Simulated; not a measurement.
# Co2Ge2Tb2, PBE: a self-consistent calculation at fixed positions

Program: an electronic-structure code (development build), plane waves with its own PAW datasets. The cell is a known structure type with other elements put in, at an estimated volume. It was generated, and needn't be a real material.

## Input

Lengths are in Å, energies in eV and positions fractional. Keys for the starting density, mixing and convergence are left out.

```yaml
crystal:
  lattice:
    - [4.102951, 0.0, 0.0]
    - [0.0, 4.102951, 0.0]
    - [0.0, 0.0, 6.779907]
  atoms:
    - { symbol: Co, position: [0.0, 0.0, 0.0] }
    - { symbol: Co, position: [0.5, 0.5, 0.0] }
    - { symbol: Ge, position: [0.0, 0.5, 0.83] }
    - { symbol: Ge, position: [0.5, 0.0, 0.17] }
    - { symbol: Tb, position: [0.0, 0.5, 0.33] }
    - { symbol: Tb, position: [0.5, 0.0, 0.67] }
kpoints:
  mp_grid: { grid: [5, 5, 3], shift: [0.0, 0.0, 0.0] }
magnetization:
  spin_polarized: false
scf:
  occupations: { method: fermi_dirac, width: 0.0601 }
  lower_state_search: "off"
hamiltonian:
  pseudopotentials: { kind: paw }
  xc: pbe
basis:
  ecutwfc: 420
```

## Result

- Free energy: -38722.3869 eV per cell, -6453.7312 eV per atom (its zero depends on the PAW datasets)
- Energy extrapolated to zero smearing: -38721.9285 eV per cell
- Valence electrons: 100
- k-points at the start of the run: 12
- Spin: not polarised

Electrons near each atom are the smooth valence density's integral over a sphere (radii in Å: Co 1.39, Ge 1.40, Tb 1.40). The spheres may overlap, only waves up to 11 Å⁻¹ are summed, and the values aren't ionic charges.

| Atom | Electrons |
|---|---|
| Co 1 | 16.90 |
| Co 2 | 16.90 |
| Ge 3 | 13.30 |
| Ge 4 | 13.30 |
| Tb 5 | 16.92 |
| Tb 6 | 16.92 |

Long-wave Fourier components of the smooth valence density, as the integral over the cell of the density times exp(-iG·r), in electrons:

| h k l | d, Å | Re | Im |
|---|---|---|---|
| 0 0 1 | 6.780 | 28.0 | 0.00 |
| 0 1 1 | 3.510 | 0.00 | 4.29 |
| 0 1 -1 | 3.510 | 0.00 | -4.29 |
| 1 0 1 | 3.510 | 0.00 | -4.29 |
| 1 0 -1 | 3.510 | 0.00 | 4.29 |
| 0 0 2 | 3.390 | 1.77 | 0.00 |
| 1 1 0 | 2.901 | -16.8 | 0.00 |
| 1 -1 0 | 2.901 | -16.8 | 0.00 |
| 1 1 1 | 2.667 | 25.2 | 0.00 |
| 1 1 -1 | 2.667 | 25.2 | 0.00 |
| 1 -1 1 | 2.667 | 25.2 | 0.00 |
| 1 -1 -1 | 2.667 | 25.2 | 0.00 |
| 0 1 2 | 2.613 | 0.00 | -32.5 |
| 0 1 -2 | 2.613 | 0.00 | 32.5 |

This state isn't known to be the ground state. Spin polarisation was switched off, and a magnetic state may lie much lower.
